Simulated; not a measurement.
# Co4Dy2, r2SCAN: a self-consistent calculation at fixed positions

Program: an electronic-structure code (development build), plane waves with its own PAW datasets. The cell is strained, with displaced atoms. It was generated, and needn't be a real material.

## Input

Lengths are in Å, energies in eV and positions fractional. Keys for the starting density, mixing and convergence are left out.

```yaml
crystal:
  lattice:
    - [0.046944, 3.54935, 3.453001]
    - [3.581647, -0.087796, 3.587741]
    - [3.466307, 3.568749, 0.027544]
  atoms:
    - { symbol: Co, position: [0.647707, 0.636966, 0.614765], spin: 3.0 }
    - { symbol: Co, position: [0.094257, 0.640237, 0.634489], spin: -3.0 }
    - { symbol: Co, position: [0.621971, 0.610832, 0.133577], spin: 3.0 }
    - { symbol: Co, position: [0.646959, 0.125891, 0.624557], spin: -3.0 }
    - { symbol: Dy, position: [0.983468, 0.01502, 0.980018], spin: 5.0 }
    - { symbol: Dy, position: [0.262555, 0.221757, 0.239011], spin: -5.0 }
kpoints:
  mp_grid: { grid: [5, 4, 5], shift: [0.0, 0.0, 0.5] }
magnetization:
  spin_polarized: true
scf:
  occupations: { method: cold, width: 0.0183 }
hamiltonian:
  pseudopotentials: { kind: paw }
  xc: r2scan
basis:
  ecutwfc: 500
```

## Result

- Free energy: -41762.6141 eV per cell, -6960.4357 eV per atom (its zero depends on the PAW datasets)
- Energy extrapolated to zero smearing: -41762.6142 eV per cell
- Valence electrons: 108
- k-points at the start of the run: 51
- Spin: collinear
- Total spin moment of the cell: about -4.1 μB

Electrons near each atom are the smooth valence density's integral over a sphere (radii in Å: Co 1.39, Dy 1.40). The spheres may overlap, only waves up to 11 Å⁻¹ are summed, and the values aren't ionic charges. The spin moments are the program's own, from other spheres that don't overlap.

| Atom | Electrons | Spin moment, μB |
|---|---|---|
| Co 1 | 16.92 | -1.47 |
| Co 2 | 16.92 | -1.64 |
| Co 3 | 16.89 | -1.51 |
| Co 4 | 16.97 | -1.17 |
| Dy 5 | 18.02 | 5.19 |
| Dy 6 | 18.03 | -4.68 |

Long-wave Fourier components of the smooth valence density, as its integral over the cell times exp(-iG·r), in electrons:

| h k l | d, Å | Re | Im |
|---|---|---|---|
| 0 1 0 | 4.213 | -1.57 | 4.56 |
| 1 1 1 | 4.079 | -6.78 | -4.37 |
| 0 0 1 | 4.032 | -4.86 | 6.46 |
| 1 0 0 | 4.003 | -1.90 | 11.4 |
| 1 0 1 | 3.601 | -4.67 | 3.37 |
| 1 1 0 | 3.503 | -0.78 | -1.03 |
| 0 1 1 | 3.497 | -2.27 | -2.78 |
| 0 1 -1 | 2.549 | 21.5 | -4.76 |
| 1 2 1 | 2.534 | 21.4 | 9.39 |
| 1 -1 0 | 2.532 | 21.7 | -3.95 |
| 1 1 2 | 2.486 | 20.7 | 4.48 |
| 2 1 1 | 2.475 | 21.3 | 1.88 |
| 1 0 -1 | 2.420 | 20.8 | -9.19 |
| 1 -1 1 | 2.199 | 21.3 | -20.8 |

This state isn't known to be the ground state. An open f shell has many self-consistent states, and a run often ends in a higher one.
